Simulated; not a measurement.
# CaF6Pd, a composed functional: a self-consistent calculation at fixed positions

Program: an electronic-structure code (development build), plane waves with its own PAW datasets. The cell is strained, with displaced atoms. It was generated, and needn't be a real material.

## Input

Lengths are in Å, energies in eV and positions fractional. Keys for the starting density, mixing and convergence are left out.

```yaml
crystal:
  lattice:
    - [2.494406, 4.312079, -0.037145]
    - [-2.570474, 4.355996, -0.03511]
    - [-2.547025, 1.427544, 4.681355]
  atoms:
    - { symbol: Ca, position: [0.502902, 0.034866, 0.475491] }
    - { symbol: F, position: [0.300479, 0.824175, 0.80301] }
    - { symbol: F, position: [0.915596, 0.437174, 0.81226] }
    - { symbol: F, position: [0.658837, 0.096026, 0.791255] }
    - { symbol: F, position: [0.762591, 0.165419, 0.200299] }
    - { symbol: F, position: [0.066322, 0.548565, 0.20407] }
    - { symbol: F, position: [0.346412, 0.894374, 0.210238] }
    - { symbol: Pd, position: [0.977895, 0.034454, 0.969161] }
kpoints:
  mp_grid: { grid: [3, 3, 2], shift: [0, 0, 0] }
magnetization:
  spin_polarized: false
scf:
  occupations: { method: fermi_dirac }
hamiltonian:
  pseudopotentials: { kind: paw }
  xc:
    exchange: pbe
    correlation: pbe
    exx: { coeff: 0.365, omega: 0.248 }
basis:
  ecutwfc: 420
```

## Result

The hybrid ran on the mesh above. Its free energy and density were then corrected to a 4×5×4 mesh, by adding the change that a PBE run showed between the two meshes.

- Free energy: -13641.9154 eV per cell, -1705.2394 eV per atom (its zero depends on the PAW datasets)
- Valence electrons: 70
- k-points at the start of the run: 10
- Spin: not polarised

Electrons near each atom are the smooth valence density's integral over a sphere (radii in Å: Ca 1.40, F 0.96, Pd 1.40). The spheres may overlap, only waves up to 11 Å⁻¹ are summed, and the values aren't ionic charges.

| Atom | Electrons |
|---|---|
| Ca 1 | 8.76 |
| F 2 | 6.77 |
| F 3 | 6.96 |
| F 4 | 6.99 |
| F 5 | 6.84 |
| F 6 | 6.78 |
| F 7 | 6.83 |
| Pd 8 | 19.60 |

Long-wave Fourier components of the smooth valence density, as its integral over the cell times exp(-iG·r), in electrons:

| h k l | d, Å | Re | Im |
|---|---|---|---|
| 0 0 1 | 4.692 | 18.4 | 1.23 |
| 0 1 1 | 4.196 | 7.98 | 0.27 |
| 1 1 0 | 4.161 | 8.93 | -1.97 |
| 1 0 0 | 4.136 | 9.19 | 2.91 |
| 0 1 0 | 3.747 | 23.2 | -4.15 |
| 1 0 -1 | 3.709 | 24.4 | 1.27 |
| 1 1 1 | 3.663 | 22.8 | -0.52 |
| 1 1 -1 | 2.754 | 12.6 | -5.68 |
| 0 1 2 | 2.740 | 11.5 | 1.50 |
| 1 0 1 | 2.721 | 12.9 | 2.33 |
| 1 -1 -1 | 2.532 | 4.78 | 2.89 |
| 1 2 1 | 2.528 | -0.11 | -3.19 |
| 2 1 0 | 2.491 | -2.91 | 1.32 |
| 0 1 -1 | 2.381 | 3.85 | -2.32 |

This state isn't known to be the ground state.
